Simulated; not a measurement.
# Na2Ba4Re2O12, PBE: a self-consistent calculation at fixed positions

Program: an electronic-structure code (development build), plane waves with its own PAW datasets. The cell is a slab in vacuum. It was generated, and needn't be a real material.

## Input

Lengths are in Å, energies in eV and positions fractional. Keys for the starting density, mixing and convergence are left out.

```yaml
crystal:
  lattice:
    - [6.03682, 0.0, 0.0]
    - [-2.976068, -5.138403, 0.0]
    - [0.0, 0.0, 19.398085]
  atoms:
    - { symbol: Na, position: [0.62798, 0.370755, 0.094758] }
    - { symbol: Na, position: [0.973559, 0.053182, 0.341381] }
    - { symbol: Ba, position: [0.312646, 0.730347, 0.033015] }
    - { symbol: Ba, position: [0.647007, 0.369632, 0.273564] }
    - { symbol: Ba, position: [0.994036, 0.065325, 0.149529] }
    - { symbol: Ba, position: [0.311689, 0.699189, 0.396078] }
    - { symbol: Re, position: [0.296559, 0.701515, 0.210483] }
    - { symbol: Re, position: [0.649246, 0.354595, 0.456267] }
    - { symbol: O, position: [0.828528, 0.205133, 0.023289] }
    - { symbol: O, position: [0.158135, 0.854144, 0.268193] }
    - { symbol: O, position: [0.466597, 0.007294, 0.161518] }
    - { symbol: O, position: [0.794148, 0.683691, 0.40016] }
    - { symbol: O, position: [0.463275, 0.559681, 0.155875] }
    - { symbol: O, position: [0.791904, 0.239027, 0.399893] }
    - { symbol: O, position: [0.803016, 0.723409, 0.023089] }
    - { symbol: O, position: [0.151892, 0.410043, 0.267305] }
    - { symbol: O, position: [0.266274, 0.190212, 0.027322] }
    - { symbol: O, position: [0.614311, 0.857044, 0.267277] }
    - { symbol: O, position: [0.966929, 0.515538, 0.1631] }
    - { symbol: O, position: [0.351554, 0.241487, 0.40049] }
kpoints:
  mp_grid: { grid: [4, 4, 1], shift: [0.0, 0.0, 0.0] }
magnetization:
  spin_polarized: false
scf:
  occupations: { method: fermi_dirac }
  lower_state_search: "off"
hamiltonian:
  pseudopotentials: { kind: paw }
  xc: pbe
basis:
  ecutwfc: 420
```

## Result

- Free energy: -55316.3555 eV per cell, -2765.8178 eV per atom (its zero depends on the PAW datasets)
- Energy extrapolated to zero smearing: -55316.0327 eV per cell
- Valence electrons: 160
- k-points at the start of the run: 10
- Spin: not polarised

Electrons near each atom are the smooth valence density's integral over a sphere (radii in Å: Na 1.40, Ba 1.40, Re 1.40, O 0.95). The spheres may overlap, only waves up to 11 Å⁻¹ are summed, and the values aren't ionic charges.

| Atom | Electrons |
|---|---|
| Na 1 | 8.67 |
| Na 2 | 8.55 |
| Ba 3 | 7.30 |
| Ba 4 | 7.35 |
| Ba 5 | 7.35 |
| Ba 6 | 7.32 |
| Re 7 | 14.83 |
| Re 8 | 14.20 |
| O 9 | 5.29 |
| O 10 | 5.70 |
| O 11 | 5.73 |
| O 12 | 5.55 |
| O 13 | 5.67 |
| O 14 | 5.77 |
| O 15 | 5.28 |
| O 16 | 5.73 |
| O 17 | 5.32 |
| O 18 | 5.65 |
| O 19 | 5.66 |
| O 20 | 5.62 |

Long-wave Fourier components of the smooth valence density, as its integral over the cell times exp(-iG·r), in electrons:

| h k l | d, Å | Re | Im |
|---|---|---|---|
| 0 0 1 | 19.398 | 9.06 | -102 |
| 0 0 2 | 9.699 | -3.96 | -1.03 |
| 0 0 3 | 6.466 | 3.61 | -25.9 |
| 1 0 0 | 5.224 | -10.1 | 2.99 |
| 1 -1 0 | 5.186 | -10.7 | -5.86 |
| 0 1 0 | 5.138 | -11.7 | -4.33 |
| 1 0 1 | 5.044 | -3.97 | -5.69 |
| 1 0 -1 | 5.044 | 7.65 | -14.3 |
| 1 -1 1 | 5.010 | 2.70 | 18.0 |
| 1 -1 -1 | 5.010 | -4.69 | -0.38 |
| 0 1 1 | 4.967 | 7.57 | 14.8 |
| 0 1 -1 | 4.967 | -1.32 | 3.54 |
| 0 0 4 | 4.849 | 4.01 | 12.9 |
| 1 0 2 | 4.599 | -13.9 | 25.3 |

This state isn't known to be the ground state.
